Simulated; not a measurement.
# Sn2Ni2Ru2, r2SCAN: a self-consistent calculation at fixed positions

Program: an electronic-structure code (development build), plane waves with its own PAW datasets. The cell is a known structure type with other elements put in, at an estimated volume. It was generated, and needn't be a real material.

## Input

Lengths are in Å, energies in eV and positions fractional. Keys for the starting density, mixing and convergence are left out.

```yaml
crystal:
  lattice:
    - [2.096415, 3.631092, 0.0]
    - [-2.096415, 3.631092, 0.0]
    - [0.0, 0.0, 5.300062]
  atoms:
    - { symbol: Sn, position: [0.3333, 0.3334, 0.25] }
    - { symbol: Sn, position: [0.6666, 0.6667, 0.75] }
    - { symbol: Ni, position: [0.3333, 0.3334, 0.75] }
    - { symbol: Ni, position: [0.6666, 0.6667, 0.25] }
    - { symbol: Ru, position: [0.0, 0.0, 0.0] }
    - { symbol: Ru, position: [0.0, 0.0, 0.5] }
kpoints:
  mp_grid: { grid: [5, 5, 4], shift: [0.0, 0.0, 0.5] }
magnetization:
  spin_polarized: false
scf:
  occupations: { method: fermi_dirac, width: 0.0478 }
  lower_state_search: "off"
hamiltonian:
  pseudopotentials: { kind: paw }
  xc: r2scan
basis:
  ecutwfc: 500
```

## Result

- Free energy: -35548.9378 eV per cell, -5924.8230 eV per atom (its zero depends on the PAW datasets)
- Energy extrapolated to zero smearing: -35548.9150 eV per cell
- Valence electrons: 96
- k-points at the start of the run: 18
- Spin: not polarised

Electrons near each atom are the smooth valence density's integral over a sphere (radii in Å: Sn 1.40, Ni 1.38, Ru 1.40). The spheres may overlap, only waves up to 11 Å⁻¹ are summed, and the values aren't ionic charges.

| Atom | Electrons |
|---|---|
| Sn 1 | 12.77 |
| Sn 2 | 12.77 |
| Ni 3 | 18.18 |
| Ni 4 | 18.18 |
| Ru 5 | 15.40 |
| Ru 6 | 15.40 |

Long-wave Fourier components of the smooth valence density, as its integral over the cell times exp(-iG·r), in electrons:

| h k l | d, Å | Re | Im |
|---|---|---|---|
| 0 1 0 | 3.631 | -1.73 | 0.01 |
| 1 0 0 | 3.631 | -1.73 | -0.01 |
| 1 1 0 | 3.631 | -1.71 | 0.00 |
| 0 1 1 | 2.995 | 9.56 | 0.00 |
| 0 1 -1 | 2.995 | -9.56 | 0.00 |
| 1 0 1 | 2.995 | 9.56 | 0.00 |
| 1 0 -1 | 2.995 | -9.56 | 0.00 |
| 1 1 1 | 2.995 | -9.56 | 0.00 |
| 1 1 -1 | 2.995 | 9.56 | 0.00 |
| 0 0 2 | 2.650 | -23.1 | 0.00 |
| 0 1 2 | 2.141 | 29.7 | -0.01 |
| 0 1 -2 | 2.141 | 29.7 | -0.01 |
| 1 0 2 | 2.141 | 29.7 | 0.01 |
| 1 0 -2 | 2.141 | 29.7 | 0.01 |

This state isn't known to be the ground state.
